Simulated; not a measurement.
# Ca4I2P2, r2SCAN: a self-consistent calculation at fixed positions

Program: an electronic-structure code (development build), plane waves with its own PAW datasets. The cell is strained, with displaced atoms. It was generated, and needn't be a real material.

## Input

Lengths are in Å, energies in eV and positions fractional. Keys for the starting density, mixing and convergence are left out.

```yaml
crystal:
  lattice:
    - [6.48636, 3.734043, -0.002169]
    - [-2.15975, 3.729937, -0.002849]
    - [-2.160351, 1.237319, 7.389714]
  atoms:
    - { symbol: Ca, position: [0.102838, 0.650162, 0.702346] }
    - { symbol: Ca, position: [0.609951, 0.155301, 0.676918] }
    - { symbol: Ca, position: [0.369515, 0.839817, 0.305888] }
    - { symbol: Ca, position: [0.888769, 0.31142, 0.29565] }
    - { symbol: I, position: [0.995647, 0.00067, 0.986072] }
    - { symbol: I, position: [0.490361, 0.47916, 0.990553] }
    - { symbol: P, position: [0.228467, 0.235386, 0.50152] }
    - { symbol: P, position: [0.764808, 0.716725, 0.511876] }
kpoints:
  mp_grid: { grid: [3, 4, 3], shift: [0.5, 0.5, 0.0] }
magnetization:
  spin_polarized: false
scf:
  occupations: { method: fermi_dirac }
  lower_state_search: "off"
hamiltonian:
  pseudopotentials: { kind: paw }
  xc: r2scan
basis:
  ecutwfc: 500
```

## Result

- Free energy: -23873.8929 eV per cell, -2984.2366 eV per atom (its zero depends on the PAW datasets)
- Energy extrapolated to zero smearing: -23873.8929 eV per cell
- Valence electrons: 84
- k-points at the start of the run: 18
- Spin: not polarised

Electrons near each atom are the smooth valence density's integral over a sphere (radii in Å: Ca 1.40, I 1.40, P 1.39). The spheres may overlap, only waves up to 11 Å⁻¹ are summed, and the values aren't ionic charges.

| Atom | Electrons |
|---|---|
| Ca 1 | 8.47 |
| Ca 2 | 8.42 |
| Ca 3 | 8.36 |
| Ca 4 | 8.41 |
| I 5 | 15.18 |
| I 6 | 15.16 |
| P 7 | 4.56 |
| P 8 | 4.56 |

Long-wave Fourier components of the smooth valence density, as the integral over the cell of the density times exp(-iG·r), in electrons:

| h k l | d, Å | Re | Im |
|---|---|---|---|
| 0 0 1 | 7.391 | 9.69 | 2.27 |
| 1 0 0 | 7.379 | 2.02 | -0.95 |
| 1 0 -1 | 5.721 | 0.80 | -1.05 |
| 1 0 1 | 4.834 | -0.65 | -0.48 |
| 0 1 0 | 4.139 | 0.63 | -2.47 |
| 0 1 1 | 4.136 | -1.64 | -2.04 |
| 0 0 2 | 3.695 | 9.32 | 1.91 |
| 2 0 0 | 3.690 | 21.9 | 2.08 |
| 1 -1 -1 | 3.687 | 19.0 | -1.56 |
| 1 1 0 | 3.680 | 22.4 | 2.10 |
| 1 0 -2 | 3.550 | -3.75 | -1.07 |
| 2 0 -1 | 3.546 | 3.70 | -0.72 |
| 1 -1 0 | 3.544 | 4.23 | -0.62 |
| 1 1 1 | 3.534 | 3.17 | 1.25 |

This state isn't known to be the ground state.
